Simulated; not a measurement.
# Ba2WO6Fe, ωPBEh: a self-consistent calculation at fixed positions

Program: an electronic-structure code (development build), plane waves with its own PAW datasets. The cell is strained, with displaced atoms. It was generated, and needn't be a real material.

## Input

Lengths are in Å, energies in eV and positions fractional. Keys for the starting density, mixing and convergence are left out.

```yaml
crystal:
  lattice:
    - [-0.077958, 4.187058, 4.239174]
    - [4.201193, -0.030397, 4.191613]
    - [4.19547, 4.133773, -0.024674]
  atoms:
    - { symbol: Ba, position: [0.255557, 0.249831, 0.235922] }
    - { symbol: Ba, position: [0.757288, 0.745551, 0.747246] }
    - { symbol: W, position: [0.983463, 0.006511, 0.002478] }
    - { symbol: O, position: [0.75293, 0.236117, 0.238551] }
    - { symbol: O, position: [0.236521, 0.760448, 0.228452] }
    - { symbol: O, position: [0.234908, 0.766966, 0.758175] }
    - { symbol: O, position: [0.760592, 0.233125, 0.768761] }
    - { symbol: O, position: [0.238747, 0.225446, 0.773677] }
    - { symbol: O, position: [0.758757, 0.769934, 0.234948] }
    - { symbol: Fe, position: [0.506385, 0.49992, 0.49208] }
kpoints:
  mp_grid: { grid: [2, 2, 2], shift: [0, 0, 0] }
magnetization:
  spin_polarized: false
scf:
  occupations: { method: fermi_dirac }
hamiltonian:
  pseudopotentials: { kind: paw }
  xc: wpbeh
basis:
  ecutwfc: 420
```

## Result

The hybrid ran on the mesh above. Its free energy and density were then corrected to a 4×4×4 mesh, by adding the change that a PBE run showed between the two meshes.

- Free energy: -30167.6370 eV per cell, -3016.7637 eV per atom (its zero depends on the PAW datasets)
- Valence electrons: 86
- k-points at the start of the run: 8
- Spin: not polarised

Electrons near each atom are the smooth valence density's integral over a sphere (radii in Å: Ba 1.40, W 1.40, O 0.95, Fe 1.40). The spheres may overlap, only waves up to 11 Å⁻¹ are summed, and the values aren't ionic charges.

| Atom | Electrons |
|---|---|
| Ba 1 | 7.32 |
| Ba 2 | 7.32 |
| W 3 | 12.89 |
| O 4 | 5.70 |
| O 5 | 5.68 |
| O 6 | 5.66 |
| O 7 | 5.73 |
| O 8 | 5.68 |
| O 9 | 5.71 |
| Fe 10 | 15.10 |

Long-wave Fourier components of the smooth valence density, as its integral over the cell times exp(-iG·r), in electrons:

| h k l | d, Å | Re | Im |
|---|---|---|---|
| 1 0 0 | 4.934 | -1.21 | 1.54 |
| 0 1 0 | 4.861 | -0.04 | -0.34 |
| 0 0 1 | 4.851 | 0.45 | -0.81 |
| 1 1 1 | 4.814 | -0.50 | 0.39 |
| 0 1 1 | 4.236 | 22.2 | -0.46 |
| 1 1 0 | 4.227 | 22.3 | 0.74 |
| 1 0 1 | 4.175 | 22.3 | 0.94 |
| 1 0 -1 | 3.018 | 16.2 | -1.39 |
| 1 -1 0 | 3.003 | 16.2 | -0.21 |
| 2 1 1 | 2.978 | 16.0 | 0.87 |
| 1 2 1 | 2.967 | 16.2 | 0.62 |
| 0 1 -1 | 2.963 | 16.3 | -1.64 |
| 1 1 2 | 2.945 | 16.0 | 0.29 |
| 1 -1 -1 | 2.578 | -5.55 | 1.83 |

This state isn't known to be the ground state.
